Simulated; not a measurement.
# H4Br6O2K2, a composed functional: a self-consistent calculation at fixed positions

Program: an electronic-structure code (development build), plane waves with its own PAW datasets. The cell is a known structure type with other elements put in, then strained and with its atoms displaced. It was generated, and needn't be a real material.

## Input

Lengths are in Å, energies in eV and positions fractional. Keys for the starting density, mixing and convergence are left out.

```yaml
crystal:
  lattice:
    - [4.224519, 0.023324, -0.030366]
    - [0.050623, 9.618486, -0.056777]
    - [0.231971, -0.047266, 8.239761]
  atoms:
    - { symbol: H, position: [0.38898, 0.785863, 0.374128] }
    - { symbol: H, position: [0.867261, 0.215977, 0.886983] }
    - { symbol: H, position: [0.392743, 0.651782, 0.33594] }
    - { symbol: H, position: [0.867361, 0.357513, 0.848035] }
    - { symbol: Br, position: [0.397947, 0.028415, 0.999834] }
    - { symbol: Br, position: [0.873443, 0.963389, 0.504652] }
    - { symbol: O, position: [0.378499, 0.735515, 0.296409] }
    - { symbol: O, position: [0.866131, 0.269204, 0.796666] }
    - { symbol: Br, position: [0.911406, 0.464156, 0.405007] }
    - { symbol: Br, position: [0.43843, 0.553415, 0.91724] }
    - { symbol: K, position: [0.904021, 0.747747, 0.122195] }
    - { symbol: K, position: [0.418191, 0.232489, 0.622617] }
    - { symbol: Br, position: [0.174217, 0.244891, 0.19732] }
    - { symbol: Br, position: [0.683961, 0.752223, 0.709437] }
kpoints:
  mp_grid: { grid: [4, 2, 3], shift: [0.5, 0.0, 0.5] }
magnetization:
  spin_polarized: false
scf:
  occupations: { method: fermi_dirac }
  lower_state_search: "off"
hamiltonian:
  pseudopotentials: { kind: paw }
  xc: { exchange: { rpbe: 0.64, b88: 0.36 }, correlation: pbesol }
basis:
  ecutwfc: 420
```

## Result

- Free energy: -21090.1656 eV per cell, -1506.4404 eV per atom (its zero depends on the PAW datasets)
- Energy extrapolated to zero smearing: -21090.1644 eV per cell
- Valence electrons: 76
- k-points at the start of the run: 12
- Spin: not polarised

Electrons near each atom are the smooth valence density's integral over a sphere (radii in Å: H 0.66, Br 1.40, O 0.95, K 1.40). The spheres may overlap, only waves up to 11 Å⁻¹ are summed, and the values aren't ionic charges.

| Atom | Electrons |
|---|---|
| H 1 | 1.62 |
| H 2 | 1.22 |
| H 3 | 1.34 |
| H 4 | 1.12 |
| Br 5 | 5.94 |
| Br 6 | 5.96 |
| O 7 | 6.28 |
| O 8 | 6.10 |
| Br 9 | 5.96 |
| Br 10 | 5.98 |
| K 11 | 7.86 |
| K 12 | 7.86 |
| Br 13 | 5.84 |
| Br 14 | 5.84 |

Long-wave Fourier components of the smooth valence density, as its integral over the cell times exp(-iG·r), in electrons:

| h k l | d, Å | Re | Im |
|---|---|---|---|
| 0 1 0 | 9.618 | -0.60 | 1.11 |
| 0 0 1 | 8.241 | 0.82 | -0.18 |
| 0 1 -1 | 6.294 | -11.6 | 1.81 |
| 0 1 1 | 6.222 | 10.2 | 3.80 |
| 0 2 0 | 4.809 | -18.2 | -1.97 |
| 1 0 0 | 4.223 | -1.28 | 2.20 |
| 0 2 -1 | 4.175 | -0.69 | -5.66 |
| 0 2 1 | 4.132 | -0.49 | -6.00 |
| 0 0 2 | 4.120 | -3.46 | -1.57 |
| 1 1 0 | 3.883 | -5.84 | -3.41 |
| 1 -1 0 | 3.851 | 3.88 | 1.69 |
| 0 1 -2 | 3.804 | 6.25 | 8.88 |
| 1 0 1 | 3.791 | -9.22 | -8.34 |
| 0 1 2 | 3.772 | 4.79 | -8.72 |

This state isn't known to be the ground state.
